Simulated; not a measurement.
# Se8La6, a composed functional: a self-consistent calculation at fixed positions

Program: an electronic-structure code (development build), plane waves with its own PAW datasets. The cell is a known structure type with other elements put in, at an estimated volume. It was generated, and needn't be a real material.

## Input

Lengths are in Å, energies in eV and positions fractional. Keys for the starting density, mixing and convergence are left out.

```yaml
crystal:
  lattice:
    - [-4.654545, 4.654545, 4.654545]
    - [4.654545, -4.654545, 4.654545]
    - [4.654545, 4.654545, -4.654545]
  atoms:
    - { symbol: Se, position: [0.152, 0.152, 0.152] }
    - { symbol: Se, position: [0.848, 0.5, 0.0] }
    - { symbol: Se, position: [0.5, 0.0, 0.348] }
    - { symbol: Se, position: [0.0, 0.848, 0.5] }
    - { symbol: Se, position: [0.348, 0.5, 0.0] }
    - { symbol: Se, position: [0.652, 0.652, 0.652] }
    - { symbol: Se, position: [0.0, 0.348, 0.5] }
    - { symbol: Se, position: [0.5, 0.0, 0.848] }
    - { symbol: La, position: [0.25, 0.625, 0.375] }
    - { symbol: La, position: [0.375, 0.25, 0.625] }
    - { symbol: La, position: [0.75, 0.875, 0.125] }
    - { symbol: La, position: [0.125, 0.75, 0.875] }
    - { symbol: La, position: [0.625, 0.375, 0.25] }
    - { symbol: La, position: [0.875, 0.125, 0.75] }
kpoints:
  mp_grid: { grid: [3, 3, 3], shift: [0.5, 0.5, 0.5] }
magnetization:
  spin_polarized: false
scf:
  occupations: { method: cold, width: 0.0226 }
  lower_state_search: "off"
hamiltonian:
  pseudopotentials: { kind: paw }
  xc: { exchange: { b88: 0.19, rpw86: 0.81 }, correlation: lyp }
basis:
  ecutwfc: 420
```

## Result

- Free energy: -81785.8574 eV per cell, -5841.8470 eV per atom (its zero depends on the PAW datasets)
- Energy extrapolated to zero smearing: -81785.8556 eV per cell
- Valence electrons: 194
- k-points at the start of the run: 4
- Spin: not polarised

Electrons near each atom are the smooth valence density's integral over a sphere (radii in Å: Se 1.40, La 1.40). The spheres may overlap, only waves up to 11 Å⁻¹ are summed, and the values aren't ionic charges.

| Atom | Electrons |
|---|---|
| Se 1 | 15.10 |
| Se 2 | 15.10 |
| Se 3 | 15.10 |
| Se 4 | 15.10 |
| Se 5 | 15.10 |
| Se 6 | 15.10 |
| Se 7 | 15.10 |
| Se 8 | 15.10 |
| La 9 | 8.15 |
| La 10 | 8.15 |
| La 11 | 8.15 |
| La 12 | 8.15 |
| La 13 | 8.15 |
| La 14 | 8.15 |

Long-wave Fourier components of the smooth valence density, as its integral over the cell times exp(-iG·r), in electrons:

| h k l | d, Å | Re | Im |
|---|---|---|---|
| 0 1 1 | 3.800 | -22.2 | -7.93 |
| 0 1 -2 | 3.800 | -22.2 | -7.93 |
| 1 0 1 | 3.800 | -22.2 | -7.93 |
| 1 0 -2 | 3.800 | 22.2 | 7.93 |
| 1 -2 0 | 3.800 | -22.2 | -7.93 |
| 1 -2 1 | 3.800 | 22.2 | 7.93 |
| 2 -1 -1 | 3.800 | 22.2 | -7.93 |
| 0 2 -1 | 3.800 | 22.2 | -7.93 |
| 1 1 0 | 3.800 | -22.2 | -7.93 |
| 1 1 -2 | 3.800 | 22.2 | 7.93 |
| 2 0 -1 | 3.800 | -22.2 | 7.93 |
| 2 -1 0 | 3.800 | 22.2 | -7.93 |
| 0 0 2 | 3.291 | 21.9 | 0.00 |
| 0 2 0 | 3.291 | 21.9 | 0.00 |

This state isn't known to be the ground state.
